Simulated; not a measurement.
# Cs2RuIn, PBE: a self-consistent calculation at fixed positions

Program: an electronic-structure code (development build), plane waves with its own PAW datasets. The cell is a known structure type with other elements put in, at an estimated volume. It was generated, and needn't be a real material.

## Input

Lengths are in Å, energies in eV and positions fractional. Keys for the starting density, mixing and convergence are left out.

```yaml
crystal:
  lattice:
    - [3.905152, 0.0, 0.0]
    - [0.0, 3.905152, 0.0]
    - [0.0, 0.0, 8.504777]
  atoms:
    - { symbol: Cs, position: [0.5, 0.5, 0.21628] }
    - { symbol: Cs, position: [0.5, 0.5, 0.78372] }
    - { symbol: Ru, position: [0.0, 0.0, 0.0] }
    - { symbol: In, position: [0.0, 0.0, 0.5] }
kpoints:
  mp_grid: { grid: [5, 5, 2], shift: [0.0, 0.0, 0.5] }
magnetization:
  spin_polarized: false
scf:
  occupations: { method: fermi_dirac }
  lower_state_search: "off"
hamiltonian:
  pseudopotentials: { kind: paw }
  xc: pbe
basis:
  ecutwfc: 420
```

## Result

- Free energy: -22813.1640 eV per cell, -5703.2910 eV per atom (its zero depends on the PAW datasets)
- Energy extrapolated to zero smearing: -22813.0497 eV per cell
- Valence electrons: 47
- k-points at the start of the run: 6
- Spin: not polarised

Electrons near each atom are the smooth valence density's integral over a sphere (radii in Å: Cs 1.40, Ru 1.40, In 1.40). The spheres may overlap, only waves up to 11 Å⁻¹ are summed, and the values aren't ionic charges.

| Atom | Electrons |
|---|---|
| Cs 1 | 6.74 |
| Cs 2 | 6.74 |
| Ru 3 | 14.81 |
| In 4 | 11.34 |

Long-wave Fourier components of the smooth valence density, as its integral over the cell times exp(-iG·r), in electrons:

| h k l | d, Å | Re | Im |
|---|---|---|---|
| 0 0 1 | 8.505 | 6.28 | 0.00 |
| 0 0 2 | 4.252 | 12.9 | 0.00 |
| 0 1 0 | 3.905 | 11.9 | 0.00 |
| 1 0 0 | 3.905 | 11.9 | 0.00 |
| 0 1 1 | 3.549 | 0.89 | 0.00 |
| 0 1 -1 | 3.549 | 0.89 | 0.00 |
| 1 0 1 | 3.549 | 0.89 | 0.00 |
| 1 0 -1 | 3.549 | 0.89 | 0.00 |
| 0 1 2 | 2.876 | 21.5 | 0.00 |
| 0 1 -2 | 2.876 | 21.5 | 0.00 |
| 1 0 2 | 2.876 | 21.5 | 0.00 |
| 1 0 -2 | 2.876 | 21.5 | 0.00 |
| 0 0 3 | 2.835 | -1.14 | 0.00 |
| 1 1 0 | 2.761 | 20.8 | 0.00 |

This state isn't known to be the ground state.
